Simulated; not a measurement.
# Si4Nb4Ir4, PBE: a self-consistent calculation at fixed positions

Program: an electronic-structure code (development build), plane waves with its own PAW datasets. The cell is a slab in vacuum. It was generated, and needn't be a real material.

## Input

Lengths are in Å, energies in eV and positions fractional. Keys for the starting density, mixing and convergence are left out.

```yaml
crystal:
  lattice:
    - [6.440644, 0.0, 0.0]
    - [0.357892, 8.161714, 0.0]
    - [0.0, 0.0, 15.386546]
  atoms:
    - { symbol: Si, position: [0.749975, 0.788097, 0.14998] }
    - { symbol: Si, position: [0.807276, 0.247598, 0.133053] }
    - { symbol: Si, position: [0.277231, 0.966618, 0.078034] }
    - { symbol: Si, position: [0.299423, 0.462977, 0.071679] }
    - { symbol: Nb, position: [0.021071, 0.572321, 0.210617] }
    - { symbol: Nb, position: [0.585425, 0.008865, 0.212289] }
    - { symbol: Nb, position: [0.509691, 0.436869, 0.211431] }
    - { symbol: Nb, position: [0.027313, 0.647729, 0.003264] }
    - { symbol: Ir, position: [0.412316, 0.709648, 0.14505] }
    - { symbol: Ir, position: [0.152787, 0.218363, 0.146714] }
    - { symbol: Ir, position: [0.883062, 0.993626, 0.096549] }
    - { symbol: Ir, position: [0.6648, 0.503308, 0.07235] }
kpoints:
  mp_grid: { grid: [3, 3, 1], shift: [0.5, 0.0, 0.0] }
magnetization:
  spin_polarized: false
scf:
  occupations: { method: fermi_dirac }
  lower_state_search: "off"
hamiltonian:
  pseudopotentials: { kind: paw }
  xc: pbe
basis:
  ecutwfc: 420
```

## Result

- Free energy: -68480.5115 eV per cell, -5706.7093 eV per atom (its zero depends on the PAW datasets)
- Energy extrapolated to zero smearing: -68480.2460 eV per cell
- Valence electrons: 136
- k-points at the start of the run: 5
- Spin: not polarised

Electrons near each atom are the smooth valence density's integral over a sphere (radii in Å: Si 1.40, Nb 1.40, Ir 1.40). The spheres may overlap, only waves up to 11 Å⁻¹ are summed, and the values aren't ionic charges.

| Atom | Electrons |
|---|---|
| Si 1 | 4.55 |
| Si 2 | 4.13 |
| Si 3 | 3.30 |
| Si 4 | 3.78 |
| Nb 5 | 11.01 |
| Nb 6 | 11.32 |
| Nb 7 | 11.43 |
| Nb 8 | 11.08 |
| Ir 9 | 16.28 |
| Ir 10 | 16.02 |
| Ir 11 | 16.38 |
| Ir 12 | 16.18 |

Long-wave Fourier components of the smooth valence density, as its integral over the cell times exp(-iG·r), in electrons:

| h k l | d, Å | Re | Im |
|---|---|---|---|
| 0 0 1 | 15.386 | 82.3 | -89.6 |
| 0 1 0 | 8.162 | -16.5 | 9.72 |
| 0 0 2 | 7.693 | -9.57 | -85.9 |
| 0 1 1 | 7.210 | -9.77 | 16.5 |
| 0 1 -1 | 7.210 | -11.0 | 2.28 |
| 1 0 0 | 6.434 | 0.18 | 5.81 |
| 1 0 1 | 5.936 | 9.12 | 14.1 |
| 1 0 -1 | 5.936 | 5.56 | -3.35 |
| 0 1 2 | 5.598 | -1.81 | 10.9 |
| 0 1 -2 | 5.598 | -3.91 | 6.01 |
| 1 1 0 | 5.164 | 5.87 | 0.77 |
| 0 0 3 | 5.129 | -40.7 | -23.7 |
| 1 -1 0 | 4.949 | 10.8 | 7.78 |
| 1 0 2 | 4.936 | 19.5 | 9.14 |

This state isn't known to be the ground state.
